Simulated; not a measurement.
# B2La2N2Ru2, a composed functional: a self-consistent calculation at fixed positions

Program: an electronic-structure code (development build), plane waves with its own PAW datasets. The cell is a known structure type with other elements put in, then strained and with its atoms displaced. It was generated, and needn't be a real material.

## Input

Lengths are in Å, energies in eV and positions fractional. Keys for the starting density, mixing and convergence are left out.

```yaml
crystal:
  lattice:
    - [3.820899, 0.009896, -0.01666]
    - [0.009896, 3.80481, 0.027634]
    - [-0.034124, 0.056602, 7.62798]
  atoms:
    - { symbol: B, position: [0.754908, 0.751581, 0.440673] }
    - { symbol: B, position: [0.278962, 0.254731, 0.557789] }
    - { symbol: La, position: [0.272168, 0.231508, 0.165018] }
    - { symbol: La, position: [0.745599, 0.734701, 0.815628] }
    - { symbol: "N", position: [0.727466, 0.748451, 0.173657] }
    - { symbol: "N", position: [0.27478, 0.283751, 0.809634] }
    - { symbol: Ru, position: [0.738962, 0.254486, 0.508084] }
    - { symbol: Ru, position: [0.253077, 0.749122, 0.496109] }
kpoints:
  mp_grid: { grid: [3, 3, 2], shift: [0, 0, 0] }
magnetization:
  spin_polarized: false
scf:
  occupations: { method: fermi_dirac, width: 0.015 }
hamiltonian:
  pseudopotentials: { kind: paw }
  xc:
    exchange: pbe
    correlation: pbe
    exx: { coeff: 0.19, omega: 0.16 }
total_charge: 1
basis:
  ecutwfc: 420
```

## Result

The hybrid ran on the mesh above. Its free energy and density were then corrected to a 5×5×3 mesh, by adding the change that a PBE run showed between the two meshes.

- Free energy: -25362.4826 eV per cell, -3170.3103 eV per atom (its zero depends on the PAW datasets)
- Valence electrons: 69
- k-points at the start of the run: 10
- Spin: not polarised

Electrons near each atom are the smooth valence density's integral over a sphere (radii in Å: B 1.15, La 1.40, N 1.02, Ru 1.40). The spheres may overlap, only waves up to 11 Å⁻¹ are summed, and the values aren't ionic charges.

| Atom | Electrons |
|---|---|
| B 1 | 3.70 |
| B 2 | 3.93 |
| La 3 | 8.13 |
| La 4 | 8.19 |
| N 5 | 4.60 |
| N 6 | 4.63 |
| Ru 7 | 16.16 |
| Ru 8 | 16.12 |

Long-wave Fourier components of the smooth valence density, as its integral over the cell times exp(-iG·r), in electrons:

| h k l | d, Å | Re | Im |
|---|---|---|---|
| 0 0 1 | 7.627 | -22.1 | 1.07 |
| 1 0 0 | 3.821 | -3.49 | 0.09 |
| 0 0 2 | 3.814 | 14.0 | -1.96 |
| 0 1 0 | 3.804 | -1.21 | 0.14 |
| 1 0 -1 | 3.428 | 1.88 | -0.37 |
| 0 1 1 | 3.425 | 0.21 | -1.80 |
| 1 0 1 | 3.404 | -1.20 | 0.12 |
| 0 1 -1 | 3.385 | 0.03 | 1.53 |
| 0 1 2 | 2.713 | -3.19 | -1.14 |
| 1 0 -2 | 2.711 | 0.66 | -0.80 |
| 1 1 0 | 2.703 | 2.58 | 0.89 |
| 1 -1 0 | 2.689 | -2.45 | -1.34 |
| 1 0 2 | 2.687 | -0.77 | 0.34 |
| 0 1 -2 | 2.674 | 3.41 | 0.77 |

This state isn't known to be the ground state.
